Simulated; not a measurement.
# Pt2Co2As2S4, r2SCAN: a self-consistent calculation at fixed positions

Program: an electronic-structure code (development build), plane waves with its own PAW datasets. The cell is a known structure type with other elements put in, at an estimated volume. It was generated, and needn't be a real material.

## Input

Lengths are in Å, energies in eV and positions fractional. Keys for the starting density, mixing and convergence are left out.

```yaml
crystal:
  lattice:
    - [3.78153666, 0.0, 0.0]
    - [1.89076782, -7.99196927, 0.0]
    - [0.0, 0.0, -5.89178721]
  atoms:
    - { symbol: Pt, position: [0.233, 0.64, 0.75] }
    - { symbol: Pt, position: [0.873, 0.36, 0.25] }
    - { symbol: Co, position: [0.506, 0.092, 0.751] }
    - { symbol: Co, position: [0.598, 0.908, 0.251] }
    - { symbol: As, position: [0.282, 0.54, 0.133] }
    - { symbol: As, position: [0.822, 0.46, 0.633] }
    - { symbol: S, position: [0.466, 0.168, 0.35] }
    - { symbol: S, position: [0.634, 0.832, 0.85] }
    - { symbol: S, position: [0.166, 0.768, 0.35] }
    - { symbol: S, position: [0.934, 0.232, 0.85] }
kpoints:
  mp_grid: { grid: [5, 3, 3], shift: [0.5, 0.0, 0.0] }
magnetization:
  spin_polarized: false
scf:
  occupations: { method: fermi_dirac }
  lower_state_search: "off"
hamiltonian:
  pseudopotentials: { kind: paw }
  xc: r2scan
basis:
  ecutwfc: 500
```

## Result

- Free energy: -48691.9164 eV per cell, -4869.1916 eV per atom (its zero depends on the PAW datasets)
- Energy extrapolated to zero smearing: -48691.7981 eV per cell
- Valence electrons: 124
- k-points at the start of the run: 23
- Spin: not polarised

Electrons near each atom are the smooth valence density's integral over a sphere (radii in Å: Pt 1.40, Co 1.39, As 1.40, S 1.32). The spheres may overlap, only waves up to 11 Å⁻¹ are summed, and the values aren't ionic charges.

| Atom | Electrons |
|---|---|
| Pt 1 | 17.17 |
| Pt 2 | 17.17 |
| Co 3 | 16.75 |
| Co 4 | 16.75 |
| As 5 | 14.39 |
| As 6 | 14.39 |
| S 7 | 5.44 |
| S 8 | 5.44 |
| S 9 | 5.49 |
| S 10 | 5.49 |

Long-wave Fourier components of the smooth valence density, as its integral over the cell times exp(-iG·r), in electrons:

| h k l | d, Å | Re | Im |
|---|---|---|---|
| 0 1 0 | 7.992 | -14.7 | 0.00 |
| 0 1 1 | 4.742 | -0.65 | 3.48 |
| 0 1 -1 | 4.742 | 0.65 | 3.48 |
| 0 2 0 | 3.996 | 15.9 | 0.00 |
| 1 0 0 | 3.680 | -13.0 | 4.31 |
| 1 1 0 | 3.680 | -13.0 | 4.31 |
| 0 2 1 | 3.307 | 36.6 | -4.80 |
| 0 2 -1 | 3.307 | -36.6 | -4.80 |
| 1 0 1 | 3.121 | 3.73 | -12.0 |
| 1 0 -1 | 3.121 | -10.2 | -6.84 |
| 1 1 1 | 3.121 | -3.73 | 12.0 |
| 1 1 -1 | 3.121 | 10.2 | 6.84 |
| 1 2 0 | 3.084 | -45.9 | 15.6 |
| 1 -1 0 | 3.084 | -45.9 | 15.6 |

This state isn't known to be the ground state.
